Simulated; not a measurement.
# Tb2O4, r2SCAN +U: a self-consistent calculation at fixed positions

Program: an electronic-structure code (development build), plane waves with its own PAW datasets. The cell is a known structure type with other elements put in, at an estimated volume. It was generated, and needn't be a real material.

## Input

Lengths are in Å, energies in eV and positions fractional. Keys for the starting density, mixing and convergence are left out.

```yaml
crystal:
  lattice:
    - [2.56101006, 2.56101006, 0.0]
    - [-2.56101006, 2.56101006, 0.0]
    - [0.0, 0.0, 5.12202012]
  atoms:
    - { symbol: Tb, position: [0.0, 0.0, 0.0], spin: 7.0 }
    - { symbol: Tb, position: [0.5, 0.5, 0.5], spin: -7.0 }
    - { symbol: O, position: [0.5, 0.0, 0.25] }
    - { symbol: O, position: [0.0, 0.5, 0.75] }
    - { symbol: O, position: [0.5, 0.0, 0.75] }
    - { symbol: O, position: [0.0, 0.5, 0.25] }
kpoints:
  mp_grid: { grid: [5, 5, 4], shift: [0.0, 0.0, 0.0] }
magnetization:
  spin_polarized: true
scf:
  occupations: { method: fermi_dirac, width: 0.0181 }
hamiltonian:
  pseudopotentials: { kind: paw }
  xc: r2scan
  hubbard:
    projectors: all-electron-ortho-atomic
    sites: [{ species: Tb, l: f, u_eff: 3.1 }]
basis:
  ecutwfc: 500
```

## Result

- Free energy: -22196.0516 eV per cell, -3699.3419 eV per atom (its zero depends on the PAW datasets)
- Energy extrapolated to zero smearing: -22196.0516 eV per cell
- Valence electrons: 62
- k-points at the start of the run: 18
- Spin: collinear
- Total spin moment of the cell: about 0.0 μB

Electrons near each atom are the smooth valence density's integral over a sphere (radii in Å: Tb 1.40, O 0.95). The spheres may overlap, only waves up to 11 Å⁻¹ are summed, and the values aren't ionic charges. The spin moments are the program's own, from other spheres that don't overlap.

| Atom | Electrons | Spin moment, μB |
|---|---|---|
| Tb 1 | 16.97 | 6.54 |
| Tb 2 | 16.97 | -6.54 |
| O 3 | 5.83 | 0.00 |
| O 4 | 5.83 | 0.00 |
| O 5 | 5.83 | 0.00 |
| O 6 | 5.83 | 0.00 |

Long-wave Fourier components of the smooth valence density, as its integral over the cell times exp(-iG·r), in electrons:

| h k l | d, Å | Re | Im |
|---|---|---|---|
| 0 1 1 | 2.957 | 22.4 | 0.00 |
| 0 1 -1 | 2.957 | 22.4 | 0.00 |
| 1 0 1 | 2.957 | 22.4 | 0.00 |
| 1 0 -1 | 2.957 | 22.4 | 0.00 |
| 0 0 2 | 2.561 | 3.41 | 0.00 |
| 1 1 0 | 2.561 | 3.42 | 0.00 |
| 1 -1 0 | 2.561 | 3.42 | 0.00 |
| 0 2 0 | 1.811 | 23.3 | 0.00 |
| 1 1 2 | 1.811 | 23.3 | 0.00 |
| 1 1 -2 | 1.811 | 23.3 | 0.00 |
| 1 -1 2 | 1.811 | 23.3 | 0.00 |
| 1 -1 -2 | 1.811 | 23.3 | 0.00 |
| 2 0 0 | 1.811 | 23.3 | 0.00 |
| 0 1 3 | 1.544 | 9.44 | 0.00 |

This state isn't known to be the ground state. An open f shell has many self-consistent states, and a run often ends in a higher one.
